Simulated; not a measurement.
# Hg2Ni2Y, r2SCAN: a self-consistent calculation at fixed positions

Program: an electronic-structure code (development build), plane waves with its own PAW datasets. The cell is a known structure type with other elements put in, at an estimated volume. It was generated, and needn't be a real material.

## Input

Lengths are in Å, energies in eV and positions fractional. Keys for the starting density, mixing and convergence are left out.

```yaml
crystal:
  lattice:
    - [0.0, 4.081068, 0.0]
    - [4.081068, 0.0, 0.0]
    - [2.040534, 2.040534, -4.934508]
  atoms:
    - { symbol: Hg, position: [0.375, 0.375, 0.25] }
    - { symbol: Hg, position: [0.625, 0.625, 0.75] }
    - { symbol: Ni, position: [0.75, 0.25, 0.5] }
    - { symbol: Ni, position: [0.25, 0.75, 0.5] }
    - { symbol: "Y", position: [0.0, 0.0, 0.0] }
kpoints:
  mp_grid: { grid: [5, 5, 4], shift: [0.5, 0.5, 0.5] }
magnetization:
  spin_polarized: false
scf:
  occupations: { method: fermi_dirac }
  lower_state_search: "off"
hamiltonian:
  pseudopotentials: { kind: paw }
  xc: r2scan
basis:
  ecutwfc: 500
```

## Result

- Free energy: -43204.9633 eV per cell, -8640.9927 eV per atom (its zero depends on the PAW datasets)
- Energy extrapolated to zero smearing: -43204.9023 eV per cell
- Valence electrons: 87
- k-points at the start of the run: 30
- Spin: not polarised

Electrons near each atom are the smooth valence density's integral over a sphere (radii in Å: Hg 1.40, Ni 1.38, Y 1.40). The spheres may overlap, only waves up to 11 Å⁻¹ are summed, and the values aren't ionic charges.

| Atom | Electrons |
|---|---|
| Hg 1 | 19.22 |
| Hg 2 | 19.22 |
| Ni 3 | 18.08 |
| Ni 4 | 18.08 |
| Y 5 | 8.84 |

Long-wave Fourier components of the smooth valence density, as its integral over the cell times exp(-iG·r), in electrons:

| h k l | d, Å | Re | Im |
|---|---|---|---|
| 0 0 1 | 4.934 | -24.3 | 0.00 |
| 0 1 0 | 3.771 | -14.2 | 0.00 |
| 0 1 1 | 3.771 | -14.2 | 0.00 |
| 1 0 0 | 3.771 | -14.2 | 0.00 |
| 1 0 1 | 3.771 | -14.2 | 0.00 |
| 1 1 1 | 2.886 | 2.26 | 0.00 |
| 1 -1 0 | 2.886 | 2.26 | 0.00 |
| 0 1 2 | 2.561 | 19.4 | 0.00 |
| 0 1 -1 | 2.561 | 19.4 | 0.00 |
| 1 0 2 | 2.561 | 19.4 | 0.00 |
| 1 0 -1 | 2.561 | 19.4 | 0.00 |
| 1 1 0 | 2.491 | 28.8 | 0.00 |
| 1 1 2 | 2.491 | 28.8 | 0.00 |
| 1 -1 1 | 2.491 | 28.8 | 0.00 |

This state isn't known to be the ground state.
